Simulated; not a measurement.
# ZnRb, r2SCAN: a self-consistent calculation at fixed positions

Program: an electronic-structure code (development build), plane waves with its own PAW datasets. The cell is a known structure type with other elements put in, at an estimated volume. It was generated, and needn't be a real material.

## Input

Lengths are in Å, energies in eV and positions fractional. Keys for the starting density, mixing and convergence are left out.

```yaml
crystal:
  lattice:
    - [4.032685, 0.0, 0.0]
    - [0.0, 4.032685, 0.0]
    - [0.0, 0.0, 4.032685]
  atoms:
    - { symbol: Zn, position: [0.0, 0.0, 0.0] }
    - { symbol: Rb, position: [0.5, 0.5, 0.5] }
kpoints:
  mp_grid: { grid: [5, 5, 5], shift: [0.0, 0.0, 0.0] }
magnetization:
  spin_polarized: false
scf:
  occupations: { method: tetrahedron }
  lower_state_search: "off"
hamiltonian:
  pseudopotentials: { kind: paw }
  xc: r2scan
basis:
  ecutwfc: 500
```

## Result

- Free energy: -6602.9287 eV per cell, -3301.4644 eV per atom (its zero depends on the PAW datasets)
- Valence electrons: 21
- k-points at the start of the run: 10
- Spin: not polarised

Electrons near each atom are the smooth valence density's integral over a sphere (radii in Å: Zn 1.40, Rb 1.40). The spheres may overlap, only waves up to 11 Å⁻¹ are summed, and the values aren't ionic charges.

| Atom | Electrons |
|---|---|
| Zn 1 | 10.92 |
| Rb 2 | 7.44 |

Long-wave Fourier components of the smooth valence density, as its integral over the cell times exp(-iG·r), in electrons:

| h k l | d, Å | Re | Im |
|---|---|---|---|
| 0 0 1 | 4.033 | 4.11 | 0.00 |
| 0 1 0 | 4.033 | 4.11 | 0.00 |
| 1 0 0 | 4.033 | 4.11 | 0.00 |
| 0 1 1 | 2.852 | 12.1 | 0.00 |
| 0 1 -1 | 2.852 | 12.1 | 0.00 |
| 1 0 1 | 2.852 | 12.1 | 0.00 |
| 1 0 -1 | 2.852 | 12.1 | 0.00 |
| 1 1 0 | 2.852 | 12.1 | 0.00 |
| 1 -1 0 | 2.852 | 12.1 | 0.00 |
| 1 1 1 | 2.328 | 4.42 | 0.00 |
| 1 1 -1 | 2.328 | 4.42 | 0.00 |
| 1 -1 1 | 2.328 | 4.42 | 0.00 |
| 1 -1 -1 | 2.328 | 4.42 | 0.00 |
| 0 0 2 | 2.016 | 8.35 | 0.00 |

This state isn't known to be the ground state.
